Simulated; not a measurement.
# W, PBEsol: a self-consistent calculation at fixed positions

Program: an electronic-structure code (development build), plane waves with its own PAW datasets. The cell matches entry 9006515 of the Crystallography Open Database, at 1.019 times its volume per atom.

## Input

Lengths are in Å, energies in eV and positions fractional. Keys for the starting density, mixing and convergence are left out.

```yaml
crystal:
  lattice:
    - [-1.6168418, 1.6168418, 1.6168418]
    - [1.6168418, -1.6168418, 1.6168418]
    - [1.6168418, 1.6168418, -1.6168418]
  atoms:
    - { symbol: W, position: [0.0, 0.0, 0.0] }
kpoints:
  mp_grid: { grid: [8, 8, 8], shift: [0.5, 0.5, 0.5] }
magnetization:
  spin_polarized: false
scf:
  occupations: { method: cold, width: 0.0136 }
  lower_state_search: "off"
hamiltonian:
  pseudopotentials: { kind: paw }
  xc: pbesol
basis:
  ecutwfc: 420
```

## Result

- Free energy: -10256.4780 eV per cell, -10256.4780 eV per atom (its zero depends on the PAW datasets)
- Energy extrapolated to zero smearing: -10256.4780 eV per cell
- Valence electrons: 14
- k-points at the start of the run: 26
- Spin: not polarised

Electrons near each atom are the smooth valence density's integral over a sphere (radii in Å: W 1.40). The spheres may overlap, only waves up to 11 Å⁻¹ are summed, and the values aren't ionic charges.

| Atom | Electrons |
|---|---|
| W 1 | 12.49 |

Long-wave Fourier components of the smooth valence density, as its integral over the cell times exp(-iG·r), in electrons:

| h k l | d, Å | Re | Im |
|---|---|---|---|
| 0 0 1 | 2.287 | 4.94 | 0.00 |
| 0 1 0 | 2.287 | 4.94 | 0.00 |
| 0 1 -1 | 2.287 | 4.94 | 0.00 |
| 1 0 0 | 2.287 | 4.94 | 0.00 |
| 1 0 -1 | 2.287 | 4.94 | 0.00 |
| 1 -1 0 | 2.287 | 4.94 | 0.00 |
| 1 1 -1 | 1.617 | 2.28 | 0.00 |
| 1 -1 1 | 1.617 | 2.28 | 0.00 |
| 1 -1 -1 | 1.617 | 2.28 | 0.00 |
| 0 1 1 | 1.320 | 1.12 | 0.00 |
| 0 1 -2 | 1.320 | 1.12 | 0.00 |
| 0 2 -1 | 1.320 | 1.12 | 0.00 |
| 1 0 1 | 1.320 | 1.12 | 0.00 |
| 1 0 -2 | 1.320 | 1.12 | 0.00 |

This state isn't known to be the ground state.
